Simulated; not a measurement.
# CsO2, PBE: a self-consistent calculation at fixed positions

Program: an electronic-structure code (development build), plane waves with its own PAW datasets. The cell is a known structure type with other elements put in, then strained and with its atoms displaced. It was generated, and needn't be a real material.

## Input

Lengths are in Å, energies in eV and positions fractional. Keys for the starting density, mixing and convergence are left out.

```yaml
crystal:
  lattice:
    - [-0.006456, 2.938243, 3.075018]
    - [3.058188, -0.027114, 3.095676]
    - [3.054243, 2.954956, -0.023169]
  atoms:
    - { symbol: Cs, position: [0.935228, 0.04941, 0.942043] }
    - { symbol: O, position: [0.268098, 0.231018, 0.272801] }
    - { symbol: O, position: [0.788051, 0.768836, 0.69214] }
kpoints:
  mp_grid: { grid: [5, 5, 5], shift: [0.0, 0.5, 0.0] }
magnetization:
  spin_polarized: false
scf:
  occupations: { method: fermi_dirac, width: 0.0653 }
  lower_state_search: "off"
hamiltonian:
  pseudopotentials: { kind: paw }
  xc: pbe
basis:
  ecutwfc: 420
```

## Result

- Free energy: -6798.3251 eV per cell, -2266.1084 eV per atom (its zero depends on the PAW datasets)
- Energy extrapolated to zero smearing: -6798.2897 eV per cell
- Valence electrons: 21
- k-points at the start of the run: 63
- Spin: not polarised

Electrons near each atom are the smooth valence density's integral over a sphere (radii in Å: Cs 1.40, O 0.95). The spheres may overlap, only waves up to 11 Å⁻¹ are summed, and the values aren't ionic charges.

| Atom | Electrons |
|---|---|
| Cs 1 | 6.65 |
| O 2 | 5.35 |
| O 3 | 5.35 |

Long-wave Fourier components of the smooth valence density, as its integral over the cell times exp(-iG·r), in electrons:

| h k l | d, Å | Re | Im |
|---|---|---|---|
| 0 1 0 | 3.527 | 4.86 | -1.16 |
| 0 0 1 | 3.521 | 1.23 | 1.09 |
| 1 0 0 | 3.495 | 4.12 | 1.35 |
| 1 1 1 | 3.485 | 4.12 | 1.58 |
| 1 1 0 | 3.097 | -5.60 | 1.85 |
| 0 1 1 | 3.059 | -5.75 | -0.82 |
| 1 0 1 | 2.960 | -6.52 | 2.54 |
| 1 0 -1 | 2.177 | 7.09 | -1.68 |
| 1 2 1 | 2.175 | 7.46 | -0.28 |
| 0 1 -1 | 2.155 | 6.70 | -1.26 |
| 1 -1 0 | 2.131 | 6.82 | -0.52 |
| 2 1 1 | 2.124 | 6.67 | -0.84 |
| 1 1 2 | 2.124 | 6.65 | 0.94 |
| 1 2 0 | 1.865 | -1.26 | 0.13 |

This state isn't known to be the ground state.
